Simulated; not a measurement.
# Si3Dy3Mn3, r2SCAN: a self-consistent calculation at fixed positions

Program: an electronic-structure code (development build), plane waves with its own PAW datasets. The cell is a known structure type with other elements put in, then strained and with its atoms displaced. It was generated, and needn't be a real material.

## Input

Lengths are in Å, energies in eV and positions fractional. Keys for the starting density, mixing and convergence are left out.

```yaml
crystal:
  lattice:
    - [3.415864, 6.008481, 0.177733]
    - [-3.662064, 6.150624, 0.272449]
    - [-0.057753, 0.158481, 4.205011]
  atoms:
    - { symbol: Si, position: [0.012611, 0.006753, 0.521981] }
    - { symbol: Si, position: [0.319173, 0.349591, 0.04064] }
    - { symbol: Si, position: [0.675005, 0.671607, 0.976027] }
    - { symbol: Dy, position: [0.585559, 0.415162, 0.495293] }
    - { symbol: Dy, position: [0.440245, 0.998621, 0.501879] }
    - { symbol: Dy, position: [0.017871, 0.55646, 0.477496] }
    - { symbol: Mn, position: [0.259867, 0.742488, 0.98309] }
    - { symbol: Mn, position: [0.738867, 0.997704, 0.021842] }
    - { symbol: Mn, position: [0.973762, 0.26046, 0.006846] }
kpoints:
  mp_grid: { grid: [3, 3, 4], shift: [0.0, 0.5, 0.0] }
magnetization:
  spin_polarized: false
scf:
  occupations: { method: fermi_dirac }
  lower_state_search: standard
hamiltonian:
  pseudopotentials: { kind: paw }
  xc: r2scan
basis:
  ecutwfc: 500
```

## Result

- Free energy: -45467.6567 eV per cell, -5051.9619 eV per atom (its zero depends on the PAW datasets)
- Energy extrapolated to zero smearing: -45467.1006 eV per cell
- Valence electrons: 117
- k-points at the start of the run: 19
- Spin: not polarised

Electrons near each atom are the smooth valence density's integral over a sphere (radii in Å: Si 1.40, Dy 1.40, Mn 1.40). The spheres may overlap, only waves up to 11 Å⁻¹ are summed, and the values aren't ionic charges.

| Atom | Electrons |
|---|---|
| Si 1 | 3.17 |
| Si 2 | 3.43 |
| Si 3 | 3.39 |
| Dy 4 | 17.84 |
| Dy 5 | 17.88 |
| Dy 6 | 17.90 |
| Mn 7 | 14.22 |
| Mn 8 | 14.23 |
| Mn 9 | 14.24 |

Long-wave Fourier components of the smooth valence density, as the integral over the cell of the density times exp(-iG·r), in electrons:

| h k l | d, Å | Re | Im |
|---|---|---|---|
| 0 1 0 | 6.215 | -2.14 | -2.39 |
| 1 1 0 | 6.063 | -0.77 | 0.87 |
| 1 0 0 | 6.008 | -1.93 | 2.51 |
| 0 0 1 | 4.195 | -6.93 | -3.31 |
| 0 1 1 | 3.578 | 15.9 | 3.74 |
| 1 1 1 | 3.576 | 22.3 | 1.92 |
| 1 2 0 | 3.570 | -23.7 | -1.04 |
| 1 -1 0 | 3.536 | -29.8 | 3.30 |
| 1 0 1 | 3.465 | 20.2 | -0.43 |
| 2 1 0 | 3.452 | -17.9 | -0.05 |
| 1 0 -1 | 3.415 | 15.5 | 3.37 |
| 0 1 -1 | 3.385 | 19.3 | 1.33 |
| 1 1 -1 | 3.337 | 16.7 | -3.64 |
| 0 2 0 | 3.107 | 18.6 | 3.89 |

This state isn't known to be the ground state. Spin polarisation was switched off, and a magnetic state may lie much lower.
